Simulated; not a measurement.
# NdTl3, r2SCAN0: a self-consistent calculation at fixed positions

Program: an electronic-structure code (development build), plane waves with its own PAW datasets. The cell is a known structure type with other elements put in, at an estimated volume. It was generated, and needn't be a real material.

## Input

Lengths are in Å, energies in eV and positions fractional. Keys for the starting density, mixing and convergence are left out.

```yaml
crystal:
  lattice:
    - [4.884384, 0.0, 0.0]
    - [0.0, 4.884384, 0.0]
    - [0.0, 0.0, 4.884384]
  atoms:
    - { symbol: Nd, position: [0.0, 0.0, 0.0] }
    - { symbol: Tl, position: [0.0, 0.5, 0.5] }
    - { symbol: Tl, position: [0.5, 0.0, 0.5] }
    - { symbol: Tl, position: [0.5, 0.5, 0.0] }
kpoints:
  mp_grid: { grid: [2, 2, 2], shift: [0, 0, 0] }
magnetization:
  spin_polarized: false
scf:
  occupations: { method: fermi_dirac }
hamiltonian:
  pseudopotentials: { kind: paw }
  xc: r2scan0
basis:
  ecutwfc: 500
```

## Result

The hybrid ran on the mesh above. Its free energy and density were then corrected to a 4×4×4 mesh, by adding the change that an r2SCAN run showed between the two meshes.

- Free energy: -41708.7336 eV per cell, -10427.1834 eV per atom (its zero depends on the PAW datasets)
- Valence electrons: 53
- Spin: not polarised

Electrons near each atom are the smooth valence density's integral over a sphere (radii in Å: Nd 1.40, Tl 1.40). The spheres may overlap, only waves up to 11 Å⁻¹ are summed, and the values aren't ionic charges.

| Atom | Electrons |
|---|---|
| Nd 1 | 11.48 |
| Tl 2 | 11.29 |
| Tl 3 | 11.29 |
| Tl 4 | 11.29 |

Long-wave Fourier components of the smooth valence density, as its integral over the cell times exp(-iG·r), in electrons:

| h k l | d, Å | Re | Im |
|---|---|---|---|
| 0 0 1 | 4.884 | 0.06 | 0.00 |
| 0 1 0 | 4.884 | 0.06 | 0.00 |
| 1 0 0 | 4.884 | 0.06 | 0.00 |
| 0 1 1 | 3.454 | -0.32 | 0.00 |
| 0 1 -1 | 3.454 | -0.41 | 0.00 |
| 1 0 1 | 3.454 | -0.32 | 0.00 |
| 1 0 -1 | 3.454 | -0.41 | 0.00 |
| 1 1 0 | 3.454 | -0.32 | 0.00 |
| 1 -1 0 | 3.454 | -0.41 | 0.00 |
| 1 1 1 | 2.820 | 25.4 | 0.00 |
| 1 1 -1 | 2.820 | 25.3 | 0.00 |
| 1 -1 1 | 2.820 | 25.3 | 0.00 |
| 1 -1 -1 | 2.820 | 25.3 | 0.00 |
| 0 0 2 | 2.442 | 20.9 | 0.00 |

A later search on this cell and these settings reached a lower state, so the state above isn't the ground state.
